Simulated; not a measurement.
# Ni8Cl16, r2SCAN: a self-consistent calculation at fixed positions

Program: an electronic-structure code (development build), plane waves with its own PAW datasets. The cell is strained, with displaced atoms. It was generated, and needn't be a real material.

## Input

Lengths are in Å, energies in eV and positions fractional. Keys for the starting density, mixing and convergence are left out.

```yaml
crystal:
  lattice:
    - [2.206096, -3.148179, -5.947249]
    - [5.036282, 3.358853, -0.13271]
    - [7.219367, -7.452476, 5.859258]
  atoms:
    - { symbol: Ni, position: [0.974308, 0.942959, 0.002369] }
    - { symbol: Ni, position: [0.523482, 0.000876, 0.994532] }
    - { symbol: Ni, position: [0.778652, 0.801479, 0.234821] }
    - { symbol: Ni, position: [0.273933, 0.765158, 0.229524] }
    - { symbol: Ni, position: [0.522075, 0.512799, 0.52823] }
    - { symbol: Ni, position: [0.016455, 0.501596, 0.500627] }
    - { symbol: Ni, position: [0.255294, 0.240704, 0.763011] }
    - { symbol: Ni, position: [0.72813, 0.251129, 0.751963] }
    - { symbol: Cl, position: [0.280452, 0.87516, 0.876679] }
    - { symbol: Cl, position: [0.754954, 0.844402, 0.870557] }
    - { symbol: Cl, position: [0.002252, 0.603555, 0.139851] }
    - { symbol: Cl, position: [0.498549, 0.656166, 0.11043] }
    - { symbol: Cl, position: [0.77038, 0.394539, 0.35337] }
    - { symbol: Cl, position: [0.266574, 0.339273, 0.372253] }
    - { symbol: Cl, position: [0.533565, 0.11858, 0.642581] }
    - { symbol: Cl, position: [0.993555, 0.127641, 0.62229] }
    - { symbol: Cl, position: [0.984511, 0.821107, 0.381252] }
    - { symbol: Cl, position: [0.501458, 0.846049, 0.385266] }
    - { symbol: Cl, position: [0.748514, 0.616443, 0.640184] }
    - { symbol: Cl, position: [0.255043, 0.607314, 0.616427] }
    - { symbol: Cl, position: [0.491002, 0.373843, 0.89348] }
    - { symbol: Cl, position: [0.99694, 0.39552, 0.884065] }
    - { symbol: Cl, position: [0.29766, 0.103059, 0.130613] }
    - { symbol: Cl, position: [0.767028, 0.136592, 0.126111] }
kpoints:
  mp_grid: { grid: [3, 3, 2], shift: [0.0, 0.5, 0.5] }
magnetization:
  spin_polarized: false
scf:
  occupations: { method: fermi_dirac }
  lower_state_search: "off"
hamiltonian:
  pseudopotentials: { kind: paw }
  xc: r2scan
basis:
  ecutwfc: 500
```

## Result

- Free energy: -64109.2635 eV per cell, -2671.2193 eV per atom (its zero depends on the PAW datasets)
- Energy extrapolated to zero smearing: -64108.5113 eV per cell
- Valence electrons: 256
- k-points at the start of the run: 9
- Spin: not polarised

Electrons near each atom are the smooth valence density's integral over a sphere (radii in Å: Ni 1.38, Cl 1.28). The spheres may overlap, only waves up to 11 Å⁻¹ are summed, and the values aren't ionic charges.

| Atom | Electrons |
|---|---|
| Ni 1 | 17.06 |
| Ni 2 | 17.34 |
| Ni 3 | 17.33 |
| Ni 4 | 17.28 |
| Ni 5 | 17.26 |
| Ni 6 | 17.20 |
| Ni 7 | 17.03 |
| Ni 8 | 17.26 |
| Cl 9 | 6.18 |
| Cl 10 | 6.18 |
| Cl 11 | 6.21 |
| Cl 12 | 6.23 |
| Cl 13 | 6.10 |
| Cl 14 | 6.10 |
| Cl 15 | 6.22 |
| Cl 16 | 6.14 |
| Cl 17 | 6.23 |
| Cl 18 | 6.15 |
| Cl 19 | 6.21 |
| Cl 20 | 6.23 |
| Cl 21 | 6.18 |
| Cl 22 | 6.12 |
| Cl 23 | 6.23 |
| Cl 24 | 6.21 |

Long-wave Fourier components of the smooth valence density, as its integral over the cell times exp(-iG·r), in electrons:

| h k l | d, Å | Re | Im |
|---|---|---|---|
| 0 0 1 | 11.773 | 7.22 | 3.10 |
| 1 0 0 | 7.069 | -4.43 | 7.65 |
| 1 0 1 | 6.199 | -4.60 | -5.51 |
| 0 1 0 | 5.988 | 3.47 | 8.77 |
| 1 0 -1 | 5.931 | -1.79 | 10.5 |
| 0 0 2 | 5.887 | -0.81 | -9.13 |
| 0 1 1 | 5.680 | 128 | -1.96 |
| 0 1 -1 | 5.050 | 1.28 | 12.8 |
| 1 0 2 | 4.639 | 4.53 | 5.86 |
| 1 1 0 | 4.623 | -5.87 | 12.1 |
| 0 1 2 | 4.540 | 0.31 | 11.6 |
| 1 1 1 | 4.531 | -0.50 | 11.5 |
| 1 -1 0 | 4.518 | -3.29 | -1.15 |
| 1 0 -2 | 4.417 | -1.19 | -2.05 |

This state isn't known to be the ground state.
